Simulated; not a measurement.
# CoO3La, a composed functional: a self-consistent calculation at fixed positions

Program: an electronic-structure code (development build), plane waves with its own PAW datasets. The cell is a known structure type with other elements put in, at an estimated volume. It was generated, and needn't be a real material.

## Input

Lengths are in Å, energies in eV and positions fractional. Keys for the starting density, mixing and convergence are left out.

```yaml
crystal:
  lattice:
    - [3.893089, 0.0, 0.0]
    - [0.0, 3.893089, 0.0]
    - [0.0, 0.0, 3.893089]
  atoms:
    - { symbol: Co, position: [0.5, 0.5, 0.5], spin: 3.0 }
    - { symbol: O, position: [0.5, 0.5, 0.0] }
    - { symbol: O, position: [0.0, 0.5, 0.5] }
    - { symbol: O, position: [0.5, 0.0, 0.5] }
    - { symbol: La, position: [0.0, 0.0, 0.0] }
kpoints:
  mp_grid: { grid: [5, 5, 5], shift: [0, 0, 0] }
magnetization:
  spin_polarized: true
scf:
  occupations: { method: cold, width: 0.115 }
hamiltonian:
  pseudopotentials: { kind: paw }
  xc: { preset: r2scan0, exx: 0.225 }
basis:
  ecutwfc: 500
```

## Result

- Free energy: -13103.3892 eV per cell, -2620.6778 eV per atom (its zero depends on the PAW datasets)
- Energy extrapolated to zero smearing: -13103.3892 eV per cell
- Valence electrons: 46
- k-points at the start of the run: 10
- Spin: collinear
- Total spin moment of the cell: about 4.0 μB

Electrons near each atom are the smooth valence density's integral over a sphere (radii in Å: Co 1.39, O 0.95, La 1.40). The spheres may overlap, only waves up to 11 Å⁻¹ are summed, and the values aren't ionic charges. The spin moments are the program's own, from other spheres that don't overlap.

| Atom | Electrons | Spin moment, μB |
|---|---|---|
| Co 1 | 17.32 | 3.19 |
| O 2 | 5.78 | 0.24 |
| O 3 | 5.79 | 0.20 |
| O 4 | 5.78 | 0.24 |
| La 5 | 7.98 | -0.01 |

Long-wave Fourier components of the smooth valence density, as its integral over the cell times exp(-iG·r), in electrons:

| h k l | d, Å | Re | Im |
|---|---|---|---|
| 0 0 1 | 3.893 | -13.2 | 0.00 |
| 0 1 0 | 3.893 | -13.2 | 0.00 |
| 1 0 0 | 3.893 | -13.2 | 0.00 |
| 0 1 1 | 2.753 | 10.7 | 0.00 |
| 0 1 -1 | 2.753 | 10.9 | 0.00 |
| 1 0 1 | 2.753 | 10.8 | 0.00 |
| 1 0 -1 | 2.753 | 10.8 | 0.00 |
| 1 1 0 | 2.753 | 10.8 | 0.00 |
| 1 -1 0 | 2.753 | 10.8 | 0.00 |
| 1 1 1 | 2.248 | 2.47 | 0.00 |
| 1 1 -1 | 2.248 | 2.38 | 0.00 |
| 1 -1 1 | 2.248 | 2.38 | 0.00 |
| 1 -1 -1 | 2.248 | 2.47 | 0.00 |
| 0 0 2 | 1.946 | 19.3 | 0.00 |

This state isn't known to be the ground state. A hybrid can settle in a wrong state on a partly filled d or f shell, so these values are doubtful.
